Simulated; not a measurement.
# Se6B2Bi2, PBE with spin-orbit coupling: a self-consistent calculation at fixed positions

Program: an electronic-structure code (development build), plane waves with its own PAW datasets. The cell is a known structure type with other elements put in, at an estimated volume. It was generated, and needn't be a real material.

## Input

Lengths are in Å, energies in eV and positions fractional. Keys for the starting density, mixing and convergence are left out.

```yaml
crystal:
  lattice:
    - [-2.888833, 0.0, 6.525181]
    - [6.258255, 0.0, 0.0]
    - [1.684711, 6.144887, 3.26259]
  atoms:
    - { symbol: Se, position: [0.07831, 0.09689, 0.86722] }
    - { symbol: Se, position: [0.94553, 0.46411, 0.13278] }
    - { symbol: B, position: [0.7241, 0.8051, 0.0478] }
    - { symbol: B, position: [0.7719, 0.3529, 0.9522] }
    - { symbol: Se, position: [0.51661, 0.96001, 0.10538] }
    - { symbol: Se, position: [0.62199, 0.56539, 0.89462] }
    - { symbol: Se, position: [0.69343, 0.57983, 0.33474] }
    - { symbol: Se, position: [0.02817, 0.41457, 0.66526] }
    - { symbol: Bi, position: [0.11348, 0.0855, 0.35108] }
    - { symbol: Bi, position: [0.46456, 0.93658, 0.64892] }
kpoints:
  mp_grid: { grid: [3, 4, 3], shift: [0.0, 0.0, 0.0] }
magnetization:
  noncollinear: true
  spin_orbit: true
scf:
  occupations: { method: fermi_dirac }
hamiltonian:
  pseudopotentials: { kind: paw_fr }
  xc: pbe
basis:
  ecutwfc: 420
```

## Result

- Free energy: -58004.0457 eV per cell, -5800.4046 eV per atom (its zero depends on the PAW datasets)
- Energy extrapolated to zero smearing: -58004.0137 eV per cell
- Valence electrons: 132
- k-points at the start of the run: 19
- Spin: spinor wavefunctions, with every site's spin moment under 0.01 μB

Electrons near each atom are the smooth valence density's integral over a sphere (radii in Å: Se 1.40, B 1.15, Bi 1.40). The spheres may overlap, only waves up to 11 Å⁻¹ are summed, and the values aren't ionic charges.

| Atom | Electrons |
|---|---|
| Se 1 | 15.02 |
| Se 2 | 15.02 |
| B 3 | 2.89 |
| B 4 | 2.89 |
| Se 5 | 15.14 |
| Se 6 | 15.14 |
| Se 7 | 15.03 |
| Se 8 | 15.03 |
| Bi 9 | 12.68 |
| Bi 10 | 12.68 |

Long-wave Fourier components of the smooth valence density, as its integral over the cell times exp(-iG·r), in electrons:

| h k l | d, Å | Re | Im |
|---|---|---|---|
| 0 0 1 | 6.145 | 17.2 | 0.00 |
| 1 0 0 | 5.763 | 7.77 | 14.1 |
| 1 0 1 | 5.763 | 7.77 | 14.1 |
| 0 1 0 | 5.188 | -5.02 | -3.56 |
| 0 1 1 | 5.188 | 5.02 | 3.56 |
| 1 -1 1 | 4.123 | -13.4 | -0.43 |
| 1 -1 -1 | 4.123 | 13.4 | 0.43 |
| 1 0 -1 | 3.470 | -15.2 | 6.94 |
| 1 0 2 | 3.470 | -15.2 | 6.94 |
| 2 -1 0 | 3.376 | 16.5 | 9.25 |
| 2 -1 1 | 3.376 | -16.5 | -9.25 |
| 0 1 -1 | 3.331 | -6.33 | -1.31 |
| 0 1 2 | 3.331 | 6.33 | 1.31 |
| 2 0 1 | 3.263 | 15.2 | 9.43 |

This state isn't known to be the ground state.
